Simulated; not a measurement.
# Tl3N3Pd3, PBE with spin-orbit coupling: a self-consistent calculation at fixed positions

Program: an electronic-structure code (development build), plane waves with its own PAW datasets. The cell is a known structure type with other elements put in, at an estimated volume. It was generated, and needn't be a real material.

## Input

Lengths are in Å, energies in eV and positions fractional. Keys for the starting density, mixing and convergence are left out.

```yaml
crystal:
  lattice:
    - [6.997647, 0.0, 0.0]
    - [-3.498824, 6.060142, 0.0]
    - [0.0, 0.0, 3.354738]
  atoms:
    - { symbol: Tl, position: [0.245, 0.0, 0.0] }
    - { symbol: Tl, position: [0.755, 0.755, 0.0] }
    - { symbol: Tl, position: [0.0, 0.245, 0.0] }
    - { symbol: "N", position: [0.585, 0.0, 0.5] }
    - { symbol: "N", position: [0.415, 0.415, 0.5] }
    - { symbol: "N", position: [0.0, 0.585, 0.5] }
    - { symbol: Pd, position: [0.3333, 0.6667, 0.0] }
    - { symbol: Pd, position: [0.6667, 0.3333, 0.0] }
    - { symbol: Pd, position: [0.0, 0.0, 0.5] }
kpoints:
  mp_grid: { grid: [3, 3, 5], shift: [0.0, 0.0, 0.0] }
magnetization:
  noncollinear: true
  spin_orbit: true
scf:
  occupations: { method: cold, width: 0.0349 }
hamiltonian:
  pseudopotentials: { kind: paw_fr }
  xc: pbe
basis:
  ecutwfc: 420
```

## Result

- Free energy: -56500.8158 eV per cell, -6277.8684 eV per atom (its zero depends on the PAW datasets)
- Energy extrapolated to zero smearing: -56500.8153 eV per cell
- Valence electrons: 108
- k-points at the start of the run: 12
- Spin: spinor wavefunctions, with every site's spin moment under 0.01 μB

Electrons near each atom are the smooth valence density's integral over a sphere (radii in Å: Tl 1.40, N 1.02, Pd 1.40). The spheres may overlap, only waves up to 11 Å⁻¹ are summed, and the values aren't ionic charges.

| Atom | Electrons |
|---|---|
| Tl 1 | 11.62 |
| Tl 2 | 11.62 |
| Tl 3 | 11.62 |
| N 4 | 4.28 |
| N 5 | 4.29 |
| N 6 | 4.28 |
| Pd 7 | 17.04 |
| Pd 8 | 17.04 |
| Pd 9 | 18.24 |

Long-wave Fourier components of the smooth valence density, as its integral over the cell times exp(-iG·r), in electrons:

| h k l | d, Å | Re | Im |
|---|---|---|---|
| 0 1 0 | 6.060 | 8.24 | 0.00 |
| 1 0 0 | 6.060 | 8.24 | 0.00 |
| 1 -1 0 | 6.060 | 8.22 | 0.00 |
| 1 1 0 | 3.499 | 26.8 | -8.36 |
| 1 -2 0 | 3.499 | 26.8 | -8.36 |
| 2 -1 0 | 3.499 | 26.8 | 8.36 |
| 0 0 1 | 3.355 | 24.7 | 0.00 |
| 0 2 0 | 3.030 | -0.34 | 0.00 |
| 2 0 0 | 3.030 | -0.34 | 0.00 |
| 2 -2 0 | 3.030 | -0.32 | 0.00 |
| 0 1 1 | 2.935 | -13.4 | 0.00 |
| 0 1 -1 | 2.935 | -13.4 | 0.00 |
| 1 0 1 | 2.935 | -13.4 | 0.00 |
| 1 0 -1 | 2.935 | -13.4 | 0.00 |

This state isn't known to be the ground state.
